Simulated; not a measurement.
# As2Li6, r2SCAN: a self-consistent calculation at fixed positions

Program: an electronic-structure code (development build), plane waves with its own PAW datasets. The cell is a slab in vacuum. It was generated, and needn't be a real material.

## Input

Lengths are in Å, energies in eV and positions fractional. Keys for the starting density, mixing and convergence are left out.

```yaml
crystal:
  lattice:
    - [8.029844, 0.0, 0.0]
    - [0.188925, -4.451027, 0.0]
    - [0.0, 0.0, 19.64947518]
  atoms:
    - { symbol: As, position: [0.250174, 0.559499, 0.50681758] }
    - { symbol: As, position: [0.739166, 0.085021, 0.55225882] }
    - { symbol: Li, position: [0.261482, 0.135536, 0.43258153] }
    - { symbol: Li, position: [0.788213, 0.041144, 0.43386849] }
    - { symbol: Li, position: [0.605428, 0.639181, 0.48872802] }
    - { symbol: Li, position: [0.081743, 0.035078, 0.56336439] }
    - { symbol: Li, position: [0.927884, 0.606134, 0.5070935] }
    - { symbol: Li, position: [0.384677, 0.087306, 0.56741847] }
kpoints:
  mp_grid: { grid: [3, 4, 1], shift: [0.5, 0.5, 0.0] }
magnetization:
  spin_polarized: false
scf:
  occupations: { method: fermi_dirac }
  lower_state_search: "off"
hamiltonian:
  pseudopotentials: { kind: paw }
  xc: r2scan
efield:
  axis: 3
  dipole_correction: true
  amplitude: -0.27
basis:
  ecutwfc: 500
```

## Result

- Free energy: -10962.3088 eV per cell, -1370.2886 eV per atom (its zero depends on the PAW datasets)
- Energy extrapolated to zero smearing: -10962.3010 eV per cell
- Valence electrons: 48
- k-points at the start of the run: 6
- Spin: not polarised

Electrons near each atom are the smooth valence density's integral over a sphere (radii in Å: As 1.40, Li 1.40). The spheres may overlap, only waves up to 11 Å⁻¹ are summed, and the values aren't ionic charges.

| Atom | Electrons |
|---|---|
| As 1 | 14.05 |
| As 2 | 13.97 |
| Li 3 | 2.53 |
| Li 4 | 2.61 |
| Li 5 | 2.58 |
| Li 6 | 2.54 |
| Li 7 | 2.68 |
| Li 8 | 2.51 |

Long-wave Fourier components of the smooth valence density, as its integral over the cell times exp(-iG·r), in electrons:

| h k l | d, Å | Re | Im |
|---|---|---|---|
| 0 0 1 | 19.649 | -45.6 | 5.48 |
| 0 0 2 | 9.825 | 39.2 | -10.1 |
| 1 0 0 | 8.023 | 0.08 | -0.28 |
| 1 0 1 | 7.427 | -2.97 | 0.64 |
| 1 0 -1 | 7.427 | 2.79 | 0.95 |
| 0 0 3 | 6.550 | -30.1 | 13.1 |
| 1 0 2 | 6.214 | 5.35 | -1.98 |
| 1 0 -2 | 6.214 | -5.09 | -2.46 |
| 1 0 3 | 5.074 | -6.81 | 4.00 |
| 1 0 -3 | 5.074 | 6.45 | 4.42 |
| 0 0 4 | 4.912 | 20.3 | -14.4 |
| 0 1 0 | 4.451 | 3.19 | -2.41 |
| 0 1 1 | 4.341 | -0.43 | 4.93 |
| 0 1 -1 | 4.341 | -3.74 | -1.36 |

This state isn't known to be the ground state.
